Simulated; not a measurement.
# Li2, r2SCAN: a self-consistent calculation at fixed positions

Program: an electronic-structure code (development build), plane waves with its own PAW datasets. The cell matches entry 9011003 of the Crystallography Open Database, at 0.995 times its volume per atom.

## Input

Lengths are in Å, energies in eV and positions fractional. Keys for the starting density, mixing and convergence are left out.

```yaml
crystal:
  lattice:
    - [3.10595891, 0.0, 0.0]
    - [-1.55297945, 2.68984428, 0.0]
    - [0.0, 0.0, 5.08474726]
  atoms:
    - { symbol: Li, position: [0.33333, 0.66667, 0.25] }
    - { symbol: Li, position: [0.66666, 0.33333, 0.75] }
kpoints:
  mp_grid: { grid: [7, 7, 4], shift: [0.0, 0.0, 0.0] }
magnetization:
  spin_polarized: false
scf:
  occupations: { method: fermi_dirac }
  lower_state_search: "off"
hamiltonian:
  pseudopotentials: { kind: paw }
  xc: r2scan
basis:
  ecutwfc: 500
```

## Result

- Free energy: -410.2893 eV per cell, -205.1447 eV per atom (its zero depends on the PAW datasets)
- Energy extrapolated to zero smearing: -410.2764 eV per cell
- Valence electrons: 6
- k-points at the start of the run: 24
- Spin: not polarised

Electrons near each atom are the smooth valence density's integral over a sphere (radii in Å: Li 1.40). The spheres may overlap, only waves up to 11 Å⁻¹ are summed, and the values aren't ionic charges.

| Atom | Electrons |
|---|---|
| Li 1 | 2.48 |
| Li 2 | 2.48 |

Long-wave Fourier components of the smooth valence density, as its integral over the cell times exp(-iG·r), in electrons:

| h k l | d, Å | Re | Im |
|---|---|---|---|
| 0 1 0 | 2.690 | -1.68 | 0.00 |
| 1 -1 0 | 2.690 | -1.68 | 0.00 |
| 1 0 0 | 2.690 | -1.68 | 0.00 |
| 0 0 2 | 2.542 | -3.29 | 0.00 |
| 0 1 1 | 2.378 | 2.79 | 0.00 |
| 0 1 -1 | 2.378 | -2.79 | 0.00 |
| 1 0 1 | 2.378 | -2.79 | 0.00 |
| 1 0 -1 | 2.378 | 2.79 | 0.00 |
| 1 -1 1 | 2.378 | 2.79 | 0.00 |
| 1 -1 -1 | 2.378 | -2.79 | 0.00 |
| 0 1 2 | 1.848 | 1.44 | 0.00 |
| 0 1 -2 | 1.848 | 1.44 | 0.00 |
| 1 -1 2 | 1.848 | 1.44 | 0.00 |
| 1 -1 -2 | 1.848 | 1.44 | 0.00 |

This state isn't known to be the ground state.
